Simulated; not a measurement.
# K2Cu2Hf2S5Se, r2SCAN: a self-consistent calculation at fixed positions

Program: an electronic-structure code (development build), plane waves with its own PAW datasets. The cell is a crystal's, with a point defect. It was generated, and needn't be a real material.

## Input

Lengths are in Å, energies in eV and positions fractional. Keys for the starting density, mixing and convergence are left out.

```yaml
crystal:
  lattice:
    - [3.777933, 0.007606, -0.025204]
    - [1.874631, -7.00089, 0.077714]
    - [0.066219, 0.125904, -9.906782]
  atoms:
    - { symbol: K, position: [0.770163, 0.516427, 0.754245] }
    - { symbol: K, position: [0.228798, 0.47307, 0.249658] }
    - { symbol: Cu, position: [0.483124, 0.102082, 0.729564] }
    - { symbol: Cu, position: [0.578248, 0.893613, 0.253057] }
    - { symbol: Hf, position: [0.985227, 0.022704, 0.999819] }
    - { symbol: Hf, position: [0.013163, 0.031684, 0.504875] }
    - { symbol: S, position: [0.038038, 0.884674, 0.769118] }
    - { symbol: Se, position: [0.949634, 0.158702, 0.249751] }
    - { symbol: S, position: [0.36693, 0.259474, 0.927771] }
    - { symbol: S, position: [0.622988, 0.770341, 0.453828] }
    - { symbol: S, position: [0.571281, 0.719792, 0.068488] }
    - { symbol: S, position: [0.387187, 0.293843, 0.549807] }
kpoints:
  mp_grid: { grid: [5, 3, 2], shift: [0.0, 0.5, 0.0] }
magnetization:
  spin_polarized: false
scf:
  occupations: { method: fermi_dirac, width: 0.1024 }
  lower_state_search: "off"
hamiltonian:
  pseudopotentials: { kind: paw }
  xc: r2scan
basis:
  ecutwfc: 500
```

## Result

- Free energy: -57836.1361 eV per cell, -4819.6780 eV per atom (its zero depends on the PAW datasets)
- Energy extrapolated to zero smearing: -57836.1345 eV per cell
- Valence electrons: 154
- k-points at the start of the run: 16
- Spin: not polarised

Electrons near each atom are the smooth valence density's integral over a sphere (radii in Å: K 1.40, Cu 1.40, Hf 1.40, S 1.32, Se 1.40). The spheres may overlap, only waves up to 11 Å⁻¹ are summed, and the values aren't ionic charges.

| Atom | Electrons |
|---|---|
| K 1 | 7.84 |
| K 2 | 7.91 |
| Cu 3 | 18.88 |
| Cu 4 | 18.82 |
| Hf 5 | 23.75 |
| Hf 6 | 23.70 |
| S 7 | 5.46 |
| Se 8 | 15.29 |
| S 9 | 5.47 |
| S 10 | 5.43 |
| S 11 | 5.34 |
| S 12 | 5.42 |

Long-wave Fourier components of the smooth valence density, as its integral over the cell times exp(-iG·r), in electrons:

| h k l | d, Å | Re | Im |
|---|---|---|---|
| 0 0 1 | 9.904 | -2.31 | -8.98 |
| 0 1 0 | 7.003 | 69.4 | -17.0 |
| 0 1 -1 | 5.788 | -13.2 | 6.26 |
| 0 1 1 | 5.650 | 9.03 | -1.00 |
| 0 0 2 | 4.952 | -8.81 | -3.66 |
| 0 1 -2 | 4.093 | 18.2 | 3.77 |
| 0 1 2 | 3.995 | 13.8 | -0.83 |
| 1 0 0 | 3.651 | 14.8 | 8.00 |
| 1 1 0 | 3.644 | 10.7 | -7.14 |
| 0 2 0 | 3.502 | 37.4 | -17.6 |
| 1 0 1 | 3.447 | 7.77 | -6.71 |
| 1 1 1 | 3.427 | -8.25 | -2.05 |
| 1 1 -1 | 3.413 | 16.2 | 5.42 |
| 1 0 -1 | 3.404 | -2.49 | 11.3 |

This state isn't known to be the ground state.
